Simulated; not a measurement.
# S6B2Tl2, PBE: a self-consistent calculation at fixed positions

Program: an electronic-structure code (development build), plane waves with its own PAW datasets. The cell is a known structure type with other elements put in, then strained and with its atoms displaced. It was generated, and needn't be a real material.

## Input

Lengths are in Å, energies in eV and positions fractional. Keys for the starting density, mixing and convergence are left out.

```yaml
crystal:
  lattice:
    - [-2.733991, 0.10245, 6.004186]
    - [5.743888, 0.069542, -0.079213]
    - [1.573231, 5.825182, 3.089195]
  atoms:
    - { symbol: S, position: [0.072049, 0.087656, 0.876123] }
    - { symbol: S, position: [0.956133, 0.442191, 0.135129] }
    - { symbol: B, position: [0.742486, 0.791516, 0.058463] }
    - { symbol: B, position: [0.746544, 0.335755, 0.978183] }
    - { symbol: S, position: [0.546865, 0.975203, 0.064531] }
    - { symbol: S, position: [0.647167, 0.58809, 0.871137] }
    - { symbol: S, position: [0.708777, 0.603953, 0.32308] }
    - { symbol: S, position: [0.001289, 0.393241, 0.690449] }
    - { symbol: Tl, position: [0.124923, 0.085807, 0.317741] }
    - { symbol: Tl, position: [0.437149, 0.941852, 0.665318] }
kpoints:
  mp_grid: { grid: [4, 4, 3], shift: [0.0, 0.0, 0.0] }
magnetization:
  spin_polarized: false
scf:
  occupations: { method: fermi_dirac }
  lower_state_search: "off"
hamiltonian:
  pseudopotentials: { kind: paw }
  xc: pbe
basis:
  ecutwfc: 420
```

## Result

- Free energy: -28613.8574 eV per cell, -2861.3857 eV per atom (its zero depends on the PAW datasets)
- Energy extrapolated to zero smearing: -28613.8466 eV per cell
- Valence electrons: 68
- k-points at the start of the run: 26
- Spin: not polarised

Electrons near each atom are the smooth valence density's integral over a sphere (radii in Å: S 1.32, B 1.15, Tl 1.40). The spheres may overlap, only waves up to 11 Å⁻¹ are summed, and the values aren't ionic charges.

| Atom | Electrons |
|---|---|
| S 1 | 5.54 |
| S 2 | 5.28 |
| B 3 | 3.56 |
| B 4 | 3.47 |
| S 5 | 5.74 |
| S 6 | 5.49 |
| S 7 | 5.49 |
| S 8 | 5.40 |
| Tl 9 | 11.19 |
| Tl 10 | 11.19 |

Long-wave Fourier components of the smooth valence density, as its integral over the cell times exp(-iG·r), in electrons:

| h k l | d, Å | Re | Im |
|---|---|---|---|
| 0 0 1 | 5.734 | 5.11 | 0.46 |
| 1 0 1 | 5.390 | 1.84 | 0.49 |
| 1 0 0 | 5.194 | 2.28 | 1.83 |
| 1 -1 0 | 5.157 | 0.08 | -2.01 |
| 0 1 1 | 4.803 | -7.42 | 0.83 |
| 0 1 0 | 4.659 | 10.5 | -2.13 |
| 1 -1 -1 | 3.837 | 4.14 | 13.7 |
| 1 -1 1 | 3.832 | -3.51 | -10.3 |
| 1 0 2 | 3.286 | -4.04 | 13.8 |
| 1 1 1 | 3.281 | 0.25 | -0.09 |
| 1 0 -1 | 3.154 | -0.21 | 14.6 |
| 2 -1 1 | 3.151 | -12.1 | 0.45 |
| 0 1 2 | 3.140 | 0.60 | 0.06 |
| 2 -1 0 | 3.112 | 10.7 | 0.62 |

This state isn't known to be the ground state.
